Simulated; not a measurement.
# Ni2F4, PBEsol: a self-consistent calculation at fixed positions

Program: an electronic-structure code (development build), plane waves with its own PAW datasets. The cell is a known structure type with other elements put in, at an estimated volume. It was generated, and needn't be a real material.

## Input

Lengths are in Å, energies in eV and positions fractional. Keys for the starting density, mixing and convergence are left out.

```yaml
crystal:
  lattice:
    - [4.526188, 0.0, 0.0]
    - [0.0, 4.526188, 0.0]
    - [0.0, 0.0, 3.015438]
  atoms:
    - { symbol: Ni, position: [0.0, 0.0, 0.0], spin: 2, spin_axis: [1.0, 0.0, 0.0] }
    - { symbol: Ni, position: [0.5, 0.5, 0.5], spin: 2, spin_axis: [-0.5, 0.86602, 0.0] }
    - { symbol: F, position: [0.303, 0.303, 0.0] }
    - { symbol: F, position: [0.197, 0.803, 0.5] }
    - { symbol: F, position: [0.697, 0.697, 0.0] }
    - { symbol: F, position: [0.803, 0.197, 0.5] }
kpoints:
  mp_grid: { grid: [4, 4, 6], shift: [0.0, 0.0, 0.5] }
magnetization:
  noncollinear: true
  spin_orbit: false
scf:
  occupations: { method: methfessel_paxton, width: 0.032 }
hamiltonian:
  pseudopotentials: { kind: paw }
  xc: pbesol
basis:
  ecutwfc: 420
```

## Result

- Free energy: -14810.2781 eV per cell, -2468.3797 eV per atom (its zero depends on the PAW datasets)
- Energy extrapolated to zero smearing: -14810.2781 eV per cell
- Valence electrons: 64
- k-points at the start of the run: 18
- Spin: spinor wavefunctions
- Total spin moment of the cell: about (0.0, 0.0, 0.0) μB

Electrons near each atom are the smooth valence density's integral over a sphere (radii in Å: Ni 1.38, F 0.96). The spheres may overlap, only waves up to 11 Å⁻¹ are summed, and the values aren't ionic charges. The spin moments are the program's own, under a smooth weight round each atom that overlaps its neighbours', so an atom can show some of a neighbour's spin and they needn't add up to the total.

| Atom | Electrons | Spin moment (x, y, z), μB |
|---|---|---|
| Ni 1 | 18.04 | 1.34, -0.77, 0.00 |
| Ni 2 | 18.04 | -1.34, 0.77, 0.00 |
| F 3 | 6.74 | -0.09, 0.05, 0.00 |
| F 4 | 6.74 | 0.09, -0.05, 0.00 |
| F 5 | 6.74 | -0.09, 0.05, 0.00 |
| F 6 | 6.74 | 0.09, -0.05, 0.00 |

Long-wave Fourier components of the smooth valence density, as its integral over the cell times exp(-iG·r), in electrons:

| h k l | d, Å | Re | Im |
|---|---|---|---|
| 1 1 0 | 3.200 | 30.0 | 0.00 |
| 1 -1 0 | 3.200 | 30.0 | 0.00 |
| 0 1 1 | 2.510 | 18.2 | 0.00 |
| 0 1 -1 | 2.510 | 18.2 | 0.00 |
| 1 0 1 | 2.510 | 18.2 | 0.00 |
| 1 0 -1 | 2.510 | 18.2 | 0.00 |
| 0 2 0 | 2.263 | 8.98 | 0.00 |
| 2 0 0 | 2.263 | 8.98 | 0.00 |
| 1 1 1 | 2.195 | -15.6 | 0.00 |
| 1 1 -1 | 2.195 | -15.6 | 0.00 |
| 1 -1 1 | 2.195 | 15.6 | 0.00 |
| 1 -1 -1 | 2.195 | 15.6 | 0.00 |
| 1 2 0 | 2.024 | 9.40 | 0.00 |
| 1 -2 0 | 2.024 | -9.40 | 0.00 |

This state isn't known to be the ground state.
